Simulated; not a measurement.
# ErIn2, PBE: a self-consistent calculation at fixed positions

Program: an electronic-structure code (development build), plane waves with its own PAW datasets. The cell is a known structure type with other elements put in, at an estimated volume. It was generated, and needn't be a real material.

## Input

Lengths are in Å, energies in eV and positions fractional. Keys for the starting density, mixing and convergence are left out.

```yaml
crystal:
  lattice:
    - [4.187039, 0.0, 0.0]
    - [-2.09352, 3.626085, 0.0]
    - [0.0, 0.0, 4.525938]
  atoms:
    - { symbol: Er, position: [0.0, 0.0, 0.0] }
    - { symbol: In, position: [0.3333, 0.6667, 0.5] }
    - { symbol: In, position: [0.6666, 0.3333, 0.5] }
kpoints:
  mp_grid: { grid: [5, 5, 4], shift: [0.0, 0.0, 0.5] }
magnetization:
  spin_polarized: false
scf:
  occupations: { method: methfessel_paxton, width: 0.137 }
  lower_state_search: "off"
hamiltonian:
  pseudopotentials: { kind: paw }
  xc: pbe
basis:
  ecutwfc: 420
```

## Result

- Free energy: -23280.4402 eV per cell, -7760.1467 eV per atom (its zero depends on the PAW datasets)
- Energy extrapolated to zero smearing: -23280.4277 eV per cell
- Valence electrons: 48
- k-points at the start of the run: 18
- Spin: not polarised

Electrons near each atom are the smooth valence density's integral over a sphere (radii in Å: Er 1.40, In 1.40). The spheres may overlap, only waves up to 11 Å⁻¹ are summed, and the values aren't ionic charges.

| Atom | Electrons |
|---|---|
| Er 1 | 19.99 |
| In 2 | 12.08 |
| In 3 | 12.08 |

Long-wave Fourier components of the smooth valence density, as its integral over the cell times exp(-iG·r), in electrons:

| h k l | d, Å | Re | Im |
|---|---|---|---|
| 0 0 1 | 4.526 | -2.12 | 0.00 |
| 0 1 0 | 3.626 | 7.38 | 0.00 |
| 1 0 0 | 3.626 | 7.38 | 0.00 |
| 1 -1 0 | 3.626 | 7.38 | 0.00 |
| 0 1 1 | 2.830 | 21.2 | 0.00 |
| 0 1 -1 | 2.830 | 21.2 | 0.00 |
| 1 0 1 | 2.830 | 21.2 | 0.00 |
| 1 0 -1 | 2.830 | 21.2 | 0.00 |
| 1 -1 1 | 2.830 | 21.2 | 0.00 |
| 1 -1 -1 | 2.830 | 21.2 | 0.00 |
| 0 0 2 | 2.263 | 22.8 | 0.00 |
| 1 1 0 | 2.094 | 20.8 | 0.00 |
| 1 -2 0 | 2.094 | 20.8 | 0.00 |
| 2 -1 0 | 2.094 | 20.8 | 0.01 |

This state isn't known to be the ground state.
